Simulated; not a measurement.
# V2F4, r2SCAN: a self-consistent calculation at fixed positions

Program: an electronic-structure code (development build), plane waves with its own PAW datasets. The cell is a known structure type with other elements put in, at an estimated volume. It was generated, and needn't be a real material.

## Input

Lengths are in Å, energies in eV and positions fractional. Keys for the starting density, mixing and convergence are left out.

```yaml
crystal:
  lattice:
    - [4.96041585, 0.0, 0.0]
    - [0.0, 4.96041585, 0.0]
    - [0.0, 0.0, 3.26073768]
  atoms:
    - { symbol: V, position: [0.0, 0.0, 0.0], spin: 3.0 }
    - { symbol: V, position: [0.5, 0.5, 0.5], spin: 3.0 }
    - { symbol: F, position: [0.304, 0.304, 0.0] }
    - { symbol: F, position: [0.696, 0.696, 0.0] }
    - { symbol: F, position: [0.804, 0.196, 0.5] }
    - { symbol: F, position: [0.196, 0.804, 0.5] }
kpoints:
  mp_grid: { grid: [4, 4, 6], shift: [0.0, 0.0, 0.5] }
magnetization:
  spin_polarized: true
scf:
  occupations: { method: fermi_dirac, width: 0.014 }
hamiltonian:
  pseudopotentials: { kind: paw }
  xc: r2scan
basis:
  ecutwfc: 500
```

## Result

- Free energy: -9079.6473 eV per cell, -1513.2746 eV per atom (its zero depends on the PAW datasets)
- Energy extrapolated to zero smearing: -9079.6473 eV per cell
- Valence electrons: 54
- k-points at the start of the run: 18
- Spin: collinear
- Total spin moment of the cell: about 6.0 μB

Electrons near each atom are the smooth valence density's integral over a sphere (radii in Å: V 1.40, F 0.96). The spheres may overlap, only waves up to 11 Å⁻¹ are summed, and the values aren't ionic charges. The spin moments are the program's own, from other spheres that don't overlap.

| Atom | Electrons | Spin moment, μB |
|---|---|---|
| V 1 | 12.01 | 2.33 |
| V 2 | 12.01 | 2.33 |
| F 3 | 6.76 | 0.03 |
| F 4 | 6.76 | 0.03 |
| F 5 | 6.76 | 0.03 |
| F 6 | 6.76 | 0.03 |

Long-wave Fourier components of the smooth valence density, as its integral over the cell times exp(-iG·r), in electrons:

| h k l | d, Å | Re | Im |
|---|---|---|---|
| 1 1 0 | 3.507 | 20.9 | 0.00 |
| 1 -1 0 | 3.507 | 20.9 | 0.00 |
| 0 1 1 | 2.725 | 8.74 | 0.00 |
| 0 1 -1 | 2.725 | 8.74 | 0.00 |
| 1 0 1 | 2.725 | 8.74 | 0.00 |
| 1 0 -1 | 2.725 | 8.74 | 0.00 |
| 0 2 0 | 2.480 | -0.58 | 0.00 |
| 2 0 0 | 2.480 | -0.58 | 0.00 |
| 1 1 1 | 2.388 | -16.8 | 0.00 |
| 1 1 -1 | 2.388 | -16.8 | 0.00 |
| 1 -1 1 | 2.388 | 16.8 | 0.00 |
| 1 -1 -1 | 2.388 | 16.8 | 0.00 |
| 1 2 0 | 2.218 | 10.5 | 0.00 |
| 1 -2 0 | 2.218 | -10.5 | 0.00 |

This state isn't known to be the ground state.
